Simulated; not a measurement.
# Pt4Ge4Ba2, RPBE: a self-consistent calculation at fixed positions

Program: an electronic-structure code (development build), plane waves with its own PAW datasets. The cell is a crystal's, with a point defect. It was generated, and needn't be a real material.

## Input

Lengths are in Å, energies in eV and positions fractional. Keys for the starting density, mixing and convergence are left out.

```yaml
crystal:
  lattice:
    - [-2.218214, 6.508135, 4.993831]
    - [4.392364, -0.053061, 0.049321]
    - [2.112092, 2.303736, -5.21199]
  atoms:
    - { symbol: Pt, position: [0.222911, 0.372191, 0.458832] }
    - { symbol: Ge, position: [0.675842, 0.39369, 0.921739] }
    - { symbol: Ge, position: [0.323559, 0.586858, 0.098114] }
    - { symbol: Ge, position: [0.77438, 0.598778, 0.546653] }
    - { symbol: Pt, position: [0.388839, 0.251707, 0.845001] }
    - { symbol: Ge, position: [0.88302, 0.222313, 0.393753] }
    - { symbol: Pt, position: [0.126069, 0.743853, 0.656441] }
    - { symbol: Pt, position: [0.629719, 0.77097, 0.129232] }
    - { symbol: Ba, position: [0.982226, 0.979852, 0.01762] }
    - { symbol: Ba, position: [0.497464, 0.028874, 0.500825] }
kpoints:
  mp_grid: { grid: [3, 5, 3], shift: [0.0, 0.5, 0.0] }
magnetization:
  spin_polarized: false
scf:
  occupations: { method: fermi_dirac }
  lower_state_search: "off"
hamiltonian:
  pseudopotentials: { kind: paw }
  xc: rpbe
basis:
  ecutwfc: 420
```

## Result

- Free energy: -79271.2104 eV per cell, -7927.1210 eV per atom (its zero depends on the PAW datasets)
- Energy extrapolated to zero smearing: -79271.1286 eV per cell
- Valence electrons: 148
- k-points at the start of the run: 23
- Spin: not polarised

Electrons near each atom are the smooth valence density's integral over a sphere (radii in Å: Pt 1.40, Ge 1.40, Ba 1.40). The spheres may overlap, only waves up to 11 Å⁻¹ are summed, and the values aren't ionic charges.

| Atom | Electrons |
|---|---|
| Pt 1 | 17.34 |
| Ge 2 | 13.39 |
| Ge 3 | 13.14 |
| Ge 4 | 13.24 |
| Pt 5 | 17.29 |
| Ge 6 | 12.90 |
| Pt 7 | 16.98 |
| Pt 8 | 17.19 |
| Ba 9 | 7.46 |
| Ba 10 | 7.56 |

Long-wave Fourier components of the smooth valence density, as the integral over the cell of the density times exp(-iG·r), in electrons:

| h k l | d, Å | Re | Im |
|---|---|---|---|
| 1 0 0 | 7.962 | -9.76 | -4.38 |
| 0 0 1 | 5.565 | -4.84 | 4.34 |
| 1 0 -1 | 5.176 | -37.9 | 5.30 |
| 1 0 1 | 4.123 | -15.6 | 5.94 |
| 0 1 0 | 4.074 | -23.2 | -2.18 |
| 1 -1 -1 | 4.011 | -30.5 | 3.80 |
| 2 0 0 | 3.981 | -23.6 | -2.47 |
| 1 -1 0 | 3.925 | 11.1 | 0.53 |
| 0 1 1 | 3.828 | 6.99 | 3.62 |
| 2 0 -1 | 3.679 | 5.63 | -3.71 |
| 1 1 0 | 3.387 | -0.21 | 6.95 |
| 2 -1 -1 | 3.379 | 3.10 | 5.06 |
| 2 -1 0 | 3.145 | 2.30 | 2.40 |
| 1 1 1 | 3.073 | 2.83 | 3.80 |

This state isn't known to be the ground state.
